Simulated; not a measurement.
# Bi2O4Br2Sr2, PBE: a self-consistent calculation at fixed positions

Program: an electronic-structure code (development build), plane waves with its own PAW datasets. The cell matches entry 1533333 of the Crystallography Open Database, at 0.998 times its volume per atom.

## Input

Lengths are in Å, energies in eV and positions fractional. Keys for the starting density, mixing and convergence are left out.

```yaml
crystal:
  lattice:
    - [5.762975, 0.0, 0.0]
    - [2.881488, -6.407158, 0.0]
    - [0.0, 0.0, -5.641473]
  atoms:
    - { symbol: Bi, position: [0.0796, 0.8408, 0.75] }
    - { symbol: Bi, position: [0.9204, 0.1592, 0.25] }
    - { symbol: O, position: [0.247, 0.0, 0.0] }
    - { symbol: O, position: [0.753, 0.0, 0.5] }
    - { symbol: O, position: [0.753, 0.0, 0.0] }
    - { symbol: O, position: [0.247, 0.0, 0.5] }
    - { symbol: Br, position: [0.7456, 0.5088, 0.75] }
    - { symbol: Br, position: [0.2544, 0.4912, 0.25] }
    - { symbol: Sr, position: [0.3943, 0.2114, 0.75] }
    - { symbol: Sr, position: [0.6057, 0.7886, 0.25] }
kpoints:
  mp_grid: { grid: [4, 3, 3], shift: [0.0, 0.5, 0.0] }
magnetization:
  spin_polarized: false
scf:
  occupations: { method: fermi_dirac }
  lower_state_search: "off"
hamiltonian:
  pseudopotentials: { kind: paw }
  xc: pbe
basis:
  ecutwfc: 420
```

## Result

- Free energy: -39726.9530 eV per cell, -3972.6953 eV per atom (its zero depends on the PAW datasets)
- Energy extrapolated to zero smearing: -39726.9530 eV per cell
- Valence electrons: 88
- k-points at the start of the run: 14
- Spin: not polarised

Electrons near each atom are the smooth valence density's integral over a sphere (radii in Å: Bi 1.40, O 0.95, Br 1.40, Sr 1.40). The spheres may overlap, only waves up to 11 Å⁻¹ are summed, and the values aren't ionic charges.

| Atom | Electrons |
|---|---|
| Bi 1 | 12.75 |
| Bi 2 | 12.75 |
| O 3 | 5.66 |
| O 4 | 5.66 |
| O 5 | 5.66 |
| O 6 | 5.66 |
| Br 7 | 6.10 |
| Br 8 | 6.10 |
| Sr 9 | 8.12 |
| Sr 10 | 8.12 |

Long-wave Fourier components of the smooth valence density, as the integral over the cell of the density times exp(-iG·r), in electrons:

| h k l | d, Å | Re | Im |
|---|---|---|---|
| 0 1 0 | 6.407 | 28.8 | 0.00 |
| 1 0 0 | 5.256 | 8.91 | 0.00 |
| 1 1 0 | 5.256 | 8.91 | 0.00 |
| 0 1 1 | 4.234 | -5.50 | 0.00 |
| 0 1 -1 | 4.234 | 5.50 | 0.00 |
| 1 1 1 | 3.846 | -8.41 | 0.00 |
| 1 1 -1 | 3.846 | 8.41 | 0.00 |
| 1 0 1 | 3.846 | 8.41 | 0.00 |
| 1 0 -1 | 3.846 | -8.41 | 0.00 |
| 1 2 0 | 3.432 | 6.39 | 0.00 |
| 1 -1 0 | 3.432 | 6.39 | 0.00 |
| 0 2 0 | 3.204 | 9.28 | 0.00 |
| 1 2 1 | 2.932 | -29.1 | 0.00 |
| 1 2 -1 | 2.932 | 29.1 | 0.00 |

This state isn't known to be the ground state.
